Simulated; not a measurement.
# Ge2Mn2Y, a composed functional: a self-consistent calculation at fixed positions

Program: an electronic-structure code (development build), plane waves with its own PAW datasets. The cell is a known structure type with other elements put in, at an estimated volume. It was generated, and needn't be a real material.

## Input

Lengths are in Å, energies in eV and positions fractional. Keys for the starting density, mixing and convergence are left out.

```yaml
crystal:
  lattice:
    - [0.0, 3.968661, 0.0]
    - [3.968661, 0.0, 0.0]
    - [1.98433, 1.98433, -5.288008]
  atoms:
    - { symbol: Ge, position: [0.375, 0.375, 0.25] }
    - { symbol: Ge, position: [0.625, 0.625, 0.75] }
    - { symbol: Mn, position: [0.75, 0.25, 0.5] }
    - { symbol: Mn, position: [0.25, 0.75, 0.5] }
    - { symbol: "Y", position: [0.0, 0.0, 0.0] }
kpoints:
  mp_grid: { grid: [3, 3, 2], shift: [0, 0, 0] }
magnetization:
  spin_polarized: false
scf:
  occupations: { method: fermi_dirac, width: 0.0101 }
hamiltonian:
  pseudopotentials: { kind: paw }
  xc:
    exchange: pbe
    correlation: pbe
    exx: { coeff: 0.301, omega: 0.189 }
basis:
  ecutwfc: 420
```

## Result

The hybrid ran on the mesh above. Its free energy and density were then corrected to a 5×5×4 mesh, by adding the change that a PBE run showed between the two meshes.

- Free energy: -20237.1235 eV per cell, -4047.4247 eV per atom (its zero depends on the PAW datasets)
- Valence electrons: 69
- k-points at the start of the run: 8
- Spin: not polarised

Electrons near each atom are the smooth valence density's integral over a sphere (radii in Å: Ge 1.40, Mn 1.40, Y 1.40). The spheres may overlap, only waves up to 11 Å⁻¹ are summed, and the values aren't ionic charges.

| Atom | Electrons |
|---|---|
| Ge 1 | 13.42 |
| Ge 2 | 13.42 |
| Mn 3 | 14.76 |
| Mn 4 | 14.76 |
| Y 5 | 8.78 |

Long-wave Fourier components of the smooth valence density, as its integral over the cell times exp(-iG·r), in electrons:

| h k l | d, Å | Re | Im |
|---|---|---|---|
| 0 0 1 | 5.288 | -18.3 | 0.00 |
| 0 1 0 | 3.716 | -8.82 | 0.00 |
| 0 1 1 | 3.716 | -8.82 | 0.00 |
| 1 0 0 | 3.716 | -8.82 | 0.00 |
| 1 0 1 | 3.716 | -8.82 | 0.00 |
| 1 1 1 | 2.806 | 3.60 | 0.00 |
| 1 -1 0 | 2.806 | 3.60 | 0.00 |
| 0 0 2 | 2.644 | 5.45 | 0.00 |
| 0 1 2 | 2.636 | 17.0 | 0.00 |
| 0 1 -1 | 2.636 | 17.0 | 0.00 |
| 1 0 2 | 2.636 | 17.0 | 0.00 |
| 1 0 -1 | 2.636 | 17.0 | 0.00 |
| 1 1 0 | 2.479 | 22.1 | 0.00 |
| 1 1 2 | 2.479 | 22.1 | 0.00 |

This state isn't known to be the ground state.
